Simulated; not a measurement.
# LaPb3, r2SCAN: a self-consistent calculation at fixed positions

Program: an electronic-structure code (development build), plane waves with its own PAW datasets. The cell is a known structure type with other elements put in, then strained and with its atoms displaced. It was generated, and needn't be a real material.

## Input

Lengths are in Å, energies in eV and positions fractional. Keys for the starting density, mixing and convergence are left out.

```yaml
crystal:
  lattice:
    - [4.987482, -0.089665, -0.026088]
    - [-0.089665, 4.842128, 0.108554]
    - [-0.026088, 0.108554, 4.809336]
  atoms:
    - { symbol: La, position: [0.035708, 0.979996, 0.054403] }
    - { symbol: Pb, position: [0.009003, 0.471587, 0.480145] }
    - { symbol: Pb, position: [0.534205, 0.030127, 0.513652] }
    - { symbol: Pb, position: [0.474052, 0.468963, 0.968501] }
kpoints:
  mp_grid: { grid: [4, 4, 4], shift: [0.5, 0.0, 0.0] }
magnetization:
  spin_polarized: false
scf:
  occupations: { method: cold, width: 0.0249 }
  lower_state_search: "off"
hamiltonian:
  pseudopotentials: { kind: paw }
  xc: r2scan
basis:
  ecutwfc: 500
```

## Result

- Free energy: -42028.8566 eV per cell, -10507.2141 eV per atom (its zero depends on the PAW datasets)
- Energy extrapolated to zero smearing: -42028.8566 eV per cell
- Valence electrons: 53
- k-points at the start of the run: 32
- Spin: not polarised

Electrons near each atom are the smooth valence density's integral over a sphere (radii in Å: La 1.40, Pb 1.40). The spheres may overlap, only waves up to 11 Å⁻¹ are summed, and the values aren't ionic charges.

| Atom | Electrons |
|---|---|
| La 1 | 8.24 |
| Pb 2 | 12.13 |
| Pb 3 | 12.10 |
| Pb 4 | 12.10 |

Long-wave Fourier components of the smooth valence density, as its integral over the cell times exp(-iG·r), in electrons:

| h k l | d, Å | Re | Im |
|---|---|---|---|
| 1 0 0 | 4.985 | -3.40 | -1.70 |
| 0 1 0 | 4.836 | -3.52 | -5.10 |
| 0 0 1 | 4.806 | -4.14 | -0.70 |
| 1 -1 0 | 3.535 | -3.77 | 0.24 |
| 0 1 1 | 3.488 | -3.25 | 0.52 |
| 1 0 -1 | 3.476 | -3.69 | 1.34 |
| 1 0 1 | 3.443 | -4.32 | -8.78 |
| 1 1 0 | 3.410 | -3.56 | 4.76 |
| 0 1 -1 | 3.335 | -4.21 | 3.42 |
| 1 -1 -1 | 2.903 | 24.8 | -3.79 |
| 1 1 1 | 2.814 | 22.0 | 0.60 |
| 1 -1 1 | 2.796 | 23.3 | -2.61 |
| 1 1 -1 | 2.749 | 23.1 | -0.26 |
| 2 0 0 | 2.492 | 19.6 | -2.44 |

This state isn't known to be the ground state.
